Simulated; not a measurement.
# Mn12Ni4N4, r2SCAN: a self-consistent calculation at fixed positions

Program: an electronic-structure code (development build), plane waves with its own PAW datasets. The cell is a crystal's, with a point defect. It was generated, and needn't be a real material. It carries a charge of -2 e.

## Input

Lengths are in Å, energies in eV and positions fractional. Keys for the starting density, mixing and convergence are left out.

```yaml
crystal:
  lattice:
    - [3.850927, -0.102254, -4.015221]
    - [-0.142023, 7.469186, 0.062485]
    - [3.893778, -0.039769, 4.058071]
  atoms:
    - { symbol: Mn, position: [0.996383, 0.014966, 0.989991], spin: 4.5 }
    - { symbol: Ni, position: [0.994881, 0.502032, 0.001423], spin: 2.0 }
    - { symbol: Ni, position: [0.490108, 0.987298, 0.493482], spin: 2.0 }
    - { symbol: Ni, position: [0.516526, 0.507921, 0.495685], spin: 2.0 }
    - { symbol: Ni, position: [0.258277, 0.258734, 0.759112], spin: 2.0 }
    - { symbol: Mn, position: [0.25809, 0.749226, 0.729832], spin: 4.5 }
    - { symbol: Mn, position: [0.742682, 0.243478, 0.249794], spin: 4.5 }
    - { symbol: Mn, position: [0.734717, 0.741329, 0.233904], spin: 4.5 }
    - { symbol: Mn, position: [0.010196, 0.001333, 0.514581], spin: 4.5 }
    - { symbol: Mn, position: [0.025893, 0.504185, 0.509683], spin: 4.5 }
    - { symbol: Mn, position: [0.498337, 0.006757, 0.008726], spin: 4.5 }
    - { symbol: Mn, position: [0.480931, 0.494632, 0.989366], spin: 4.5 }
    - { symbol: Mn, position: [0.262835, 0.249347, 0.263225], spin: 4.5 }
    - { symbol: Mn, position: [0.24696, 0.733595, 0.248734], spin: 4.5 }
    - { symbol: Mn, position: [0.763709, 0.264867, 0.754502], spin: 4.5 }
    - { symbol: Mn, position: [0.727224, 0.76894, 0.783972], spin: 4.5 }
    - { symbol: "N", position: [0.00505, 0.26148, 0.514287] }
    - { symbol: "N", position: [0.001248, 0.769719, 0.499748] }
    - { symbol: "N", position: [0.49876, 0.222739, 0.993949] }
    - { symbol: "N", position: [0.50611, 0.76049, 0.006239] }
kpoints:
  mp_grid: { grid: [3, 3, 3], shift: [0.0, 0.5, 0.5] }
magnetization:
  spin_polarized: true
scf:
  occupations: { method: fermi_dirac }
hamiltonian:
  pseudopotentials: { kind: paw }
  xc: r2scan
total_charge: -2
basis:
  ecutwfc: 500
```

## Result

- Free energy: -71739.5159 eV per cell, -3586.9758 eV per atom (its zero depends on the PAW datasets)
- Energy extrapolated to zero smearing: -71739.3406 eV per cell
- Valence electrons: 274
- k-points at the start of the run: 14
- Spin: collinear

Electrons near each atom are the smooth valence density's integral over a sphere (radii in Å: Mn 1.40, Ni 1.38, N 1.02). The spheres may overlap, only waves up to 11 Å⁻¹ are summed, and the values aren't ionic charges. The spin moments are the program's own, from other spheres that don't overlap.

| Atom | Electrons | Spin moment, μB |
|---|---|---|
| Mn 1 | 14.45 | 3.65 |
| Ni 2 | 17.68 | 0.82 |
| Ni 3 | 17.67 | 0.49 |
| Ni 4 | 17.68 | 0.78 |
| Ni 5 | 18.30 | 0.43 |
| Mn 6 | 15.04 | 2.95 |
| Mn 7 | 14.87 | 3.00 |
| Mn 8 | 15.19 | 2.73 |
| Mn 9 | 15.40 | -2.46 |
| Mn 10 | 15.16 | 2.81 |
| Mn 11 | 16.06 | -1.61 |
| Mn 12 | 14.85 | 3.14 |
| Mn 13 | 14.70 | 3.23 |
| Mn 14 | 14.83 | 3.17 |
| Mn 15 | 14.83 | 3.05 |
| Mn 16 | 15.09 | 2.73 |
| N 17 | 5.28 | -0.05 |
| N 18 | 5.30 | -0.02 |
| N 19 | 5.49 | -0.02 |
| N 20 | 5.47 | -0.07 |

Long-wave Fourier components of the smooth valence density, as the integral over the cell of the density times exp(-iG·r), in electrons:

| h k l | d, Å | Re | Im |
|---|---|---|---|
| 0 1 0 | 7.465 | -4.11 | -2.83 |
| 0 0 1 | 5.619 | -0.31 | 4.98 |
| 1 0 0 | 5.556 | -8.21 | -6.57 |
| 1 -1 0 | 4.540 | -1.00 | 6.08 |
| 0 1 -1 | 4.524 | -6.58 | -2.29 |
| 0 1 1 | 4.455 | 2.03 | -1.63 |
| 1 1 0 | 4.377 | -7.69 | -1.87 |
| 1 0 -1 | 4.036 | -9.89 | 3.16 |
| 1 0 1 | 3.870 | -1.97 | 11.2 |
| 0 2 0 | 3.732 | -7.80 | -0.24 |
| 1 -1 -1 | 3.575 | 3.31 | -4.16 |
| 1 1 -1 | 3.526 | -11.9 | 4.37 |
| 1 -1 1 | 3.490 | -3.41 | 6.98 |
| 1 1 1 | 3.384 | -6.62 | 3.11 |

This state isn't known to be the ground state.
